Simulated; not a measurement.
# CdTe, r2SCAN0: a self-consistent calculation at fixed positions

Program: an electronic-structure code (development build), plane waves with its own PAW datasets. The cell is a known structure type with other elements put in, then strained and with its atoms displaced. It was generated, and needn't be a real material.

## Input

Lengths are in Å, energies in eV and positions fractional. Keys for the starting density, mixing and convergence are left out.

```yaml
crystal:
  lattice:
    - [-0.060802, 3.332973, 3.133345]
    - [3.214554, -0.028124, 3.100667]
    - [3.166501, 3.252242, 0.019929]
  atoms:
    - { symbol: Cd, position: [0.829235, 0.996736, 0.123373] }
    - { symbol: Te, position: [0.445098, 0.602143, 0.467626] }
kpoints:
  mp_grid: { grid: [3, 3, 3], shift: [0, 0, 0] }
magnetization:
  spin_polarized: false
scf:
  occupations: { method: fermi_dirac }
hamiltonian:
  pseudopotentials: { kind: paw }
  xc: r2scan0
basis:
  ecutwfc: 500
```

## Result

The hybrid ran on the mesh above. Its free energy and density were then corrected to a 5×5×5 mesh, by adding the change that an r2SCAN run showed between the two meshes.

- Free energy: -15262.8531 eV per cell, -7631.4265 eV per atom (its zero depends on the PAW datasets)
- Valence electrons: 36
- k-points at the start of the run: 14
- Spin: not polarised

Electrons near each atom are the smooth valence density's integral over a sphere (radii in Å: Cd 1.40, Te 1.40). The spheres may overlap, only waves up to 11 Å⁻¹ are summed, and the values aren't ionic charges.

| Atom | Electrons |
|---|---|
| Cd 1 | 18.66 |
| Te 2 | 14.22 |

Long-wave Fourier components of the smooth valence density, as its integral over the cell times exp(-iG·r), in electrons:

| h k l | d, Å | Re | Im |
|---|---|---|---|
| 1 0 0 | 3.770 | -3.35 | 9.63 |
| 0 1 0 | 3.719 | 6.22 | 7.03 |
| 1 1 1 | 3.680 | 3.27 | 5.79 |
| 0 0 1 | 3.649 | -0.04 | -12.8 |
| 1 0 1 | 3.305 | 22.2 | 9.45 |
| 0 1 1 | 3.220 | 19.2 | -13.8 |
| 1 1 0 | 3.107 | 15.5 | 9.41 |
| 1 -1 0 | 2.345 | 9.48 | 15.7 |
| 2 1 1 | 2.282 | 8.67 | 12.4 |
| 1 1 2 | 2.269 | 16.5 | -3.97 |
| 0 1 -1 | 2.245 | 12.0 | 2.47 |
| 1 0 -1 | 2.240 | 3.84 | 11.2 |
| 1 2 1 | 2.232 | 15.0 | -1.04 |
| 2 0 1 | 2.005 | -1.95 | 4.57 |

This state isn't known to be the ground state.
